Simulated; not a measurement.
# Cu4Ge2S6, PBE: a self-consistent calculation at fixed positions

Program: an electronic-structure code (development build), plane waves with its own PAW datasets. The cell is a known structure type with other elements put in, then strained and with its atoms displaced. It was generated, and needn't be a real material.

## Input

Lengths are in Å, energies in eV and positions fractional. Keys for the starting density, mixing and convergence are left out.

```yaml
crystal:
  lattice:
    - [3.180151, 5.474827, 0.021273]
    - [3.220657, -5.498221, -0.025924]
    - [2.143181, -0.033517, -5.979991]
  atoms:
    - { symbol: Cu, position: [0.079827, 0.921139, 0.959831] }
    - { symbol: Cu, position: [0.902277, 0.080633, 0.484472] }
    - { symbol: Cu, position: [0.750161, 0.244436, 0.976474] }
    - { symbol: Cu, position: [0.277565, 0.75289, 0.464638] }
    - { symbol: Ge, position: [0.430506, 0.607425, 0.97891] }
    - { symbol: Ge, position: [0.590091, 0.416886, 0.451311] }
    - { symbol: S, position: [0.780073, 0.983086, 0.879825] }
    - { symbol: S, position: [0.015526, 0.836658, 0.348674] }
    - { symbol: S, position: [0.643121, 0.128122, 0.341875] }
    - { symbol: S, position: [0.091408, 0.637531, 0.831407] }
    - { symbol: S, position: [0.46621, 0.256181, 0.85645] }
    - { symbol: S, position: [0.26429, 0.475532, 0.378512] }
kpoints:
  mp_grid: { grid: [4, 4, 3], shift: [0.5, 0.0, 0.5] }
magnetization:
  spin_polarized: false
scf:
  occupations: { method: fermi_dirac }
  lower_state_search: "off"
hamiltonian:
  pseudopotentials: { kind: paw }
  xc: pbe
basis:
  ecutwfc: 420
```

## Result

- Free energy: -40504.1008 eV per cell, -3375.3417 eV per atom (its zero depends on the PAW datasets)
- Energy extrapolated to zero smearing: -40504.0564 eV per cell
- Valence electrons: 140
- k-points at the start of the run: 24
- Spin: not polarised

Electrons near each atom are the smooth valence density's integral over a sphere (radii in Å: Cu 1.40, Ge 1.40, S 1.32). The spheres may overlap, only waves up to 11 Å⁻¹ are summed, and the values aren't ionic charges.

| Atom | Electrons |
|---|---|
| Cu 1 | 19.02 |
| Cu 2 | 18.94 |
| Cu 3 | 19.56 |
| Cu 4 | 19.51 |
| Ge 5 | 12.86 |
| Ge 6 | 12.92 |
| S 7 | 5.84 |
| S 8 | 5.45 |
| S 9 | 5.71 |
| S 10 | 5.52 |
| S 11 | 5.52 |
| S 12 | 5.81 |

Long-wave Fourier components of the smooth valence density, as its integral over the cell times exp(-iG·r), in electrons:

| h k l | d, Å | Re | Im |
|---|---|---|---|
| 0 0 1 | 5.978 | 0.20 | -0.67 |
| 1 -1 0 | 5.486 | -10.0 | 3.83 |
| 0 1 0 | 5.289 | 13.8 | 0.74 |
| 1 0 0 | 5.272 | 6.85 | 2.92 |
| 0 1 1 | 4.731 | 3.18 | -2.07 |
| 1 0 1 | 4.690 | 0.15 | 11.3 |
| 1 -1 -1 | 4.059 | -1.31 | -12.8 |
| 1 -1 1 | 4.025 | 3.53 | -10.2 |
| 1 0 -1 | 3.482 | 2.57 | 2.89 |
| 0 1 -1 | 3.476 | 1.06 | -7.91 |
| 1 1 1 | 3.152 | -1.94 | -2.60 |
| 1 -2 0 | 3.132 | 3.95 | -0.69 |
| 2 -1 0 | 3.121 | 2.22 | -2.32 |
| 0 1 2 | 3.021 | 7.97 | 3.42 |

This state isn't known to be the ground state.
